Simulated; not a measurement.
# Rh3LaGa2, r2SCAN: a self-consistent calculation at fixed positions

Program: an electronic-structure code (development build), plane waves with its own PAW datasets. The cell is a known structure type with other elements put in, at an estimated volume. It was generated, and needn't be a real material.

## Input

Lengths are in Å, energies in eV and positions fractional. Keys for the starting density, mixing and convergence are left out.

```yaml
crystal:
  lattice:
    - [6.030654, 0.0, 0.0]
    - [-3.015327, 5.222702, 0.0]
    - [0.0, 0.0, 3.45473]
  atoms:
    - { symbol: Rh, position: [0.5, 0.0, 0.5] }
    - { symbol: Rh, position: [0.5, 0.5, 0.5] }
    - { symbol: Rh, position: [0.0, 0.5, 0.5] }
    - { symbol: La, position: [0.0, 0.0, 0.0] }
    - { symbol: Ga, position: [0.3333, 0.6667, 0.0] }
    - { symbol: Ga, position: [0.6666, 0.3333, 0.0] }
kpoints:
  mp_grid: { grid: [4, 4, 5], shift: [0.0, 0.0, 0.0] }
magnetization:
  spin_polarized: false
scf:
  occupations: { method: cold, width: 0.2455 }
  lower_state_search: "off"
hamiltonian:
  pseudopotentials: { kind: paw }
  xc: r2scan
basis:
  ecutwfc: 500
```

## Result

- Free energy: -33095.5918 eV per cell, -5515.9320 eV per atom (its zero depends on the PAW datasets)
- Energy extrapolated to zero smearing: -33095.5924 eV per cell
- Valence electrons: 88
- k-points at the start of the run: 21
- Spin: not polarised

Electrons near each atom are the smooth valence density's integral over a sphere (radii in Å: Rh 1.40, La 1.40, Ga 1.40). The spheres may overlap, only waves up to 11 Å⁻¹ are summed, and the values aren't ionic charges.

| Atom | Electrons |
|---|---|
| Rh 1 | 16.39 |
| Rh 2 | 16.39 |
| Rh 3 | 16.39 |
| La 4 | 8.09 |
| Ga 5 | 12.61 |
| Ga 6 | 12.61 |

Long-wave Fourier components of the smooth valence density, as its integral over the cell times exp(-iG·r), in electrons:

| h k l | d, Å | Re | Im |
|---|---|---|---|
| 0 1 0 | 5.223 | -18.3 | 0.00 |
| 1 0 0 | 5.223 | -18.3 | 0.00 |
| 1 -1 0 | 5.223 | -18.3 | 0.00 |
| 0 0 1 | 3.455 | -11.4 | 0.00 |
| 1 1 0 | 3.015 | 11.3 | 0.01 |
| 1 -2 0 | 3.015 | 11.3 | 0.01 |
| 2 -1 0 | 3.015 | 11.3 | 0.01 |
| 0 1 1 | 2.881 | 5.14 | 0.00 |
| 0 1 -1 | 2.881 | 5.14 | 0.00 |
| 1 0 1 | 2.881 | 5.14 | 0.00 |
| 1 0 -1 | 2.881 | 5.14 | 0.00 |
| 1 -1 1 | 2.881 | 5.14 | 0.00 |
| 1 -1 -1 | 2.881 | 5.14 | 0.00 |
| 0 2 0 | 2.611 | 22.8 | 0.00 |

This state isn't known to be the ground state.
